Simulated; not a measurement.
# La2Se8Ge2K2, a composed functional: a self-consistent calculation at fixed positions

Program: an electronic-structure code (development build), plane waves with its own PAW datasets. The cell is a known structure type with other elements put in, then strained and with its atoms displaced. It was generated, and needn't be a real material.

## Input

Lengths are in Å, energies in eV and positions fractional. Keys for the starting density, mixing and convergence are left out.

```yaml
crystal:
  lattice:
    - [6.696088, -0.032548, -0.065626]
    - [-0.033602, 6.904514, 0.00678]
    - [-2.852352, 0.021715, 8.583487]
  atoms:
    - { symbol: La, position: [0.259324, 0.290339, 0.446545] }
    - { symbol: La, position: [0.731196, 0.802421, 0.558812] }
    - { symbol: Se, position: [0.484046, 0.028281, 0.708715] }
    - { symbol: Se, position: [0.510837, 0.539532, 0.284359] }
    - { symbol: Se, position: [0.528978, 0.507822, 0.725734] }
    - { symbol: Se, position: [0.461452, 0.010243, 0.265341] }
    - { symbol: Ge, position: [0.262974, 0.767587, 0.671702] }
    - { symbol: Ge, position: [0.722994, 0.257677, 0.32358] }
    - { symbol: Se, position: [0.928066, 0.269856, 0.155233] }
    - { symbol: Se, position: [0.082822, 0.76645, 0.842752] }
    - { symbol: Se, position: [0.06774, 0.705541, 0.419688] }
    - { symbol: Se, position: [0.933014, 0.196186, 0.577811] }
    - { symbol: K, position: [0.75115, 0.791445, 0.069223] }
    - { symbol: K, position: [0.242837, 0.285278, 0.937037] }
kpoints:
  mp_grid: { grid: [3, 3, 2], shift: [0.0, 0.0, 0.0] }
magnetization:
  spin_polarized: false
scf:
  occupations: { method: gaussian, width: 0.0113 }
  lower_state_search: "off"
hamiltonian:
  pseudopotentials: { kind: paw }
  xc: { exchange: { b88: 0.55, rpbe: 0.45 }, correlation: pbe }
basis:
  ecutwfc: 420
```

## Result

- Free energy: -68065.7117 eV per cell, -4861.8365 eV per atom (its zero depends on the PAW datasets)
- Energy extrapolated to zero smearing: -68065.7117 eV per cell
- Valence electrons: 196
- k-points at the start of the run: 10
- Spin: not polarised

Electrons near each atom are the smooth valence density's integral over a sphere (radii in Å: La 1.40, Se 1.40, Ge 1.40, K 1.40). The spheres may overlap, only waves up to 11 Å⁻¹ are summed, and the values aren't ionic charges.

| Atom | Electrons |
|---|---|
| La 1 | 8.24 |
| La 2 | 8.24 |
| Se 3 | 15.20 |
| Se 4 | 15.10 |
| Se 5 | 15.08 |
| Se 6 | 15.10 |
| Ge 7 | 13.37 |
| Ge 8 | 13.21 |
| Se 9 | 15.10 |
| Se 10 | 15.17 |
| Se 11 | 15.17 |
| Se 12 | 15.19 |
| K 13 | 7.81 |
| K 14 | 7.81 |

Long-wave Fourier components of the smooth valence density, as its integral over the cell times exp(-iG·r), in electrons:

| h k l | d, Å | Re | Im |
|---|---|---|---|
| 0 0 1 | 8.555 | -35.7 | -0.55 |
| 0 1 0 | 6.904 | 2.39 | 0.77 |
| 1 0 0 | 6.333 | -9.47 | -2.43 |
| 1 0 -1 | 6.130 | -19.8 | -0.40 |
| 0 1 1 | 5.378 | -28.6 | 6.76 |
| 0 1 -1 | 5.368 | 25.8 | -7.99 |
| 1 -1 0 | 4.687 | -18.8 | -0.06 |
| 1 1 0 | 4.647 | 19.2 | -1.22 |
| 1 -1 -1 | 4.606 | 1.92 | -7.20 |
| 1 1 -1 | 4.562 | -3.78 | -9.73 |
| 1 0 1 | 4.447 | 26.5 | 0.59 |
| 0 0 2 | 4.278 | -39.1 | -3.40 |
| 1 0 -2 | 4.240 | 33.0 | -1.23 |
| 1 -1 1 | 3.747 | 20.3 | 3.61 |

This state isn't known to be the ground state.
